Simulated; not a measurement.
# Se4Sb2Tl2, PBE0: a self-consistent calculation at fixed positions

Program: an electronic-structure code (development build), plane waves with its own PAW datasets. The cell is strained, with displaced atoms. It was generated, and needn't be a real material.

## Input

Lengths are in Å, energies in eV and positions fractional. Keys for the starting density, mixing and convergence are left out.

```yaml
crystal:
  lattice:
    - [4.162685, -0.002695, -0.002782]
    - [-0.002901, 4.497359, -0.014057]
    - [-0.007988, -0.037485, 11.923697]
  atoms:
    - { symbol: Se, position: [0.953687, 0.525585, 0.278771] }
    - { symbol: Se, position: [0.517375, 0.453703, 0.792183] }
    - { symbol: Se, position: [0.995124, 0.554417, 0.735076] }
    - { symbol: Se, position: [0.514677, 0.541432, 0.234249] }
    - { symbol: Sb, position: [0.039662, 0.941189, 0.999788] }
    - { symbol: Sb, position: [0.547779, 0.962092, 0.485403] }
    - { symbol: Tl, position: [0.504797, 0.518154, 0.998018] }
    - { symbol: Tl, position: [0.971251, 0.474432, 0.465086] }
kpoints:
  mp_grid: { grid: [3, 3, 1], shift: [0, 0, 0] }
magnetization:
  spin_polarized: false
scf:
  occupations: { method: fermi_dirac, width: 0.0166 }
hamiltonian:
  pseudopotentials: { kind: paw }
  xc: pbe0
basis:
  ecutwfc: 420
```

## Result

The hybrid ran on the mesh above. Its free energy and density were then corrected to a 4×4×2 mesh, by adding the change that a PBE run showed between the two meshes.

- Free energy: -57736.8617 eV per cell, -7217.1077 eV per atom (its zero depends on the PAW datasets)
- Valence electrons: 120
- k-points at the start of the run: 5
- Spin: not polarised

Electrons near each atom are the smooth valence density's integral over a sphere (radii in Å: Se 1.40, Sb 1.40, Tl 1.40). The spheres may overlap, only waves up to 11 Å⁻¹ are summed, and the values aren't ionic charges.

| Atom | Electrons |
|---|---|
| Se 1 | 16.10 |
| Se 2 | 15.38 |
| Se 3 | 15.21 |
| Se 4 | 15.76 |
| Sb 5 | 13.02 |
| Sb 6 | 12.98 |
| Tl 7 | 11.44 |
| Tl 8 | 11.55 |

Long-wave Fourier components of the smooth valence density, as its integral over the cell times exp(-iG·r), in electrons:

| h k l | d, Å | Re | Im |
|---|---|---|---|
| 0 0 1 | 11.924 | 1.72 | -4.10 |
| 0 0 2 | 5.962 | -7.73 | 13.9 |
| 0 1 0 | 4.497 | -47.5 | 12.5 |
| 0 1 -1 | 4.217 | -6.16 | 0.58 |
| 0 1 1 | 4.199 | 2.80 | 4.37 |
| 1 0 0 | 4.163 | -0.34 | 9.04 |
| 0 0 3 | 3.974 | -0.42 | -5.96 |
| 1 0 -1 | 3.932 | -8.00 | -7.35 |
| 1 0 1 | 3.928 | -0.78 | -7.19 |
| 0 1 -2 | 3.601 | 44.5 | 7.37 |
| 0 1 2 | 3.579 | 49.3 | -7.41 |
| 1 0 -2 | 3.415 | 1.66 | -3.21 |
| 1 0 2 | 3.411 | -3.80 | -4.18 |
| 1 -1 0 | 3.057 | 0.43 | -11.5 |

This state isn't known to be the ground state.
